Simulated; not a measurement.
# F12K2Nb2, PBE: a self-consistent calculation at fixed positions

Program: an electronic-structure code (development build), plane waves with its own PAW datasets. The cell is a slab in vacuum. It was generated, and needn't be a real material.

## Input

Lengths are in Å, energies in eV and positions fractional. Keys for the starting density, mixing and convergence are left out.

```yaml
crystal:
  lattice:
    - [5.252112, 0.0, 0.0]
    - [-0.002118, -5.15485, 0.0]
    - [0.0, 0.0, 21.885878]
  atoms:
    - { symbol: F, position: [0.2884, 0.831555, 0.19312] }
    - { symbol: F, position: [0.135945, 0.274183, 0.096164] }
    - { symbol: F, position: [0.728381, 0.110159, 0.191335] }
    - { symbol: F, position: [0.877795, 0.713057, 0.092099] }
    - { symbol: F, position: [0.746093, 0.829426, 0.416992] }
    - { symbol: F, position: [0.909505, 0.232999, 0.313129] }
    - { symbol: F, position: [0.321333, 0.068363, 0.409817] }
    - { symbol: F, position: [0.143935, 0.692235, 0.316415] }
    - { symbol: F, position: [0.317947, 0.23738, 0.254786] }
    - { symbol: F, position: [0.698432, 0.299075, 0.031602] }
    - { symbol: F, position: [0.732567, 0.662233, 0.254995] }
    - { symbol: F, position: [0.309507, 0.706508, 0.02865] }
    - { symbol: K, position: [0.50479, 0.480391, 0.142287] }
    - { symbol: K, position: [0.526669, 0.43866, 0.366061] }
    - { symbol: Nb, position: [0.030231, 0.964527, 0.257356] }
    - { symbol: Nb, position: [0.007942, 0.987104, 0.031553] }
kpoints:
  mp_grid: { grid: [4, 4, 1], shift: [0.5, 0.5, 0.0] }
magnetization:
  spin_polarized: false
scf:
  occupations: { method: fermi_dirac }
  lower_state_search: "off"
hamiltonian:
  pseudopotentials: { kind: paw }
  xc: pbe
basis:
  ecutwfc: 420
```

## Result

- Free energy: -21882.6873 eV per cell, -1367.6680 eV per atom (its zero depends on the PAW datasets)
- Energy extrapolated to zero smearing: -21882.4320 eV per cell
- Valence electrons: 128
- k-points at the start of the run: 8
- Spin: not polarised

Electrons near each atom are the smooth valence density's integral over a sphere (radii in Å: F 0.96, K 1.40, Nb 1.40). The spheres may overlap, only waves up to 11 Å⁻¹ are summed, and the values aren't ionic charges.

| Atom | Electrons |
|---|---|
| F 1 | 6.66 |
| F 2 | 6.59 |
| F 3 | 6.62 |
| F 4 | 6.61 |
| F 5 | 6.41 |
| F 6 | 6.66 |
| F 7 | 6.44 |
| F 8 | 6.64 |
| F 9 | 6.65 |
| F 10 | 6.59 |
| F 11 | 6.62 |
| F 12 | 6.60 |
| K 13 | 7.89 |
| K 14 | 7.86 |
| Nb 15 | 11.11 |
| Nb 16 | 10.83 |

Long-wave Fourier components of the smooth valence density, as its integral over the cell times exp(-iG·r), in electrons:

| h k l | d, Å | Re | Im |
|---|---|---|---|
| 0 0 1 | 21.886 | 23.7 | -86.3 |
| 0 0 2 | 10.943 | -12.8 | -7.52 |
| 0 0 3 | 7.295 | 21.2 | -13.1 |
| 0 0 4 | 5.471 | 9.79 | -16.6 |
| 1 0 0 | 5.252 | 10.1 | -1.38 |
| 0 1 0 | 5.155 | 11.9 | 2.52 |
| 1 0 1 | 5.107 | 8.44 | -7.17 |
| 1 0 -1 | 5.107 | 11.8 | 5.12 |
| 0 1 1 | 5.018 | -0.20 | -7.06 |
| 0 1 -1 | 5.018 | -1.79 | 6.59 |
| 1 0 2 | 4.735 | -1.51 | -1.45 |
| 1 0 -2 | 4.735 | -1.52 | 6.20 |
| 0 1 2 | 4.663 | -0.77 | 3.69 |
| 0 1 -2 | 4.663 | -0.72 | -0.91 |

This state isn't known to be the ground state.
